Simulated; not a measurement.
# O3VCu, r2SCAN: a self-consistent calculation at fixed positions

Program: an electronic-structure code (development build), plane waves with its own PAW datasets. The cell matches entry 1526340 of the Crystallography Open Database, at 0.997 times its volume per atom.

## Input

Lengths are in Å, energies in eV and positions fractional. Keys for the starting density, mixing and convergence are left out.

```yaml
crystal:
  lattice:
    - [4.960297, 0.0, 0.0]
    - [2.372082, 4.848454, 0.0]
    - [-2.404174, 1.145696, 4.12633]
  atoms:
    - { symbol: O, position: [0.3546, 0.2248, 0.9717] }
    - { symbol: V, position: [0.2087, 0.9368, 0.852] }
    - { symbol: O, position: [0.0112, 0.7636, 0.5628] }
    - { symbol: O, position: [0.2734, 0.7679, 0.2073] }
    - { symbol: Cu, position: [0.2214, 0.429, 0.3612] }
kpoints:
  mp_grid: { grid: [5, 4, 4], shift: [0.0, 0.5, 0.0] }
magnetization:
  spin_polarized: false
scf:
  occupations: { method: methfessel_paxton, width: 0.0399 }
  lower_state_search: "off"
hamiltonian:
  pseudopotentials: { kind: paw }
  xc: r2scan
basis:
  ecutwfc: 500
```

## Result

- Free energy: -11249.1319 eV per cell, -2249.8264 eV per atom (its zero depends on the PAW datasets)
- Energy extrapolated to zero smearing: -11249.1319 eV per cell
- Valence electrons: 50
- k-points at the start of the run: 40
- Spin: not polarised

Electrons near each atom are the smooth valence density's integral over a sphere (radii in Å: O 0.95, V 1.40, Cu 1.40). The spheres may overlap, only waves up to 11 Å⁻¹ are summed, and the values aren't ionic charges.

| Atom | Electrons |
|---|---|
| O 1 | 5.45 |
| V 2 | 12.71 |
| O 3 | 5.55 |
| O 4 | 5.55 |
| Cu 5 | 17.95 |

Long-wave Fourier components of the smooth valence density, as the integral over the cell of the density times exp(-iG·r), in electrons:

| h k l | d, Å | Re | Im |
|---|---|---|---|
| 0 1 0 | 4.672 | -3.69 | 2.20 |
| 0 0 1 | 4.126 | -2.87 | -6.79 |
| 1 0 -1 | 4.087 | 0.22 | -2.57 |
| 1 1 0 | 4.086 | -2.36 | 11.9 |
| 1 0 0 | 3.744 | 6.45 | -33.8 |
| 1 1 -1 | 3.623 | -6.35 | -21.1 |
| 0 1 1 | 3.609 | 10.3 | 15.3 |
| 0 1 -1 | 2.749 | 16.7 | -16.2 |
| 1 -1 -1 | 2.720 | -20.1 | -13.2 |
| 1 2 0 | 2.672 | 17.4 | -1.49 |
| 1 1 1 | 2.492 | 14.6 | -6.76 |
| 2 1 -1 | 2.479 | -13.2 | -4.31 |
| 1 0 -2 | 2.455 | -18.1 | 3.52 |
| 1 -1 0 | 2.394 | 1.33 | -0.74 |

This state isn't known to be the ground state.
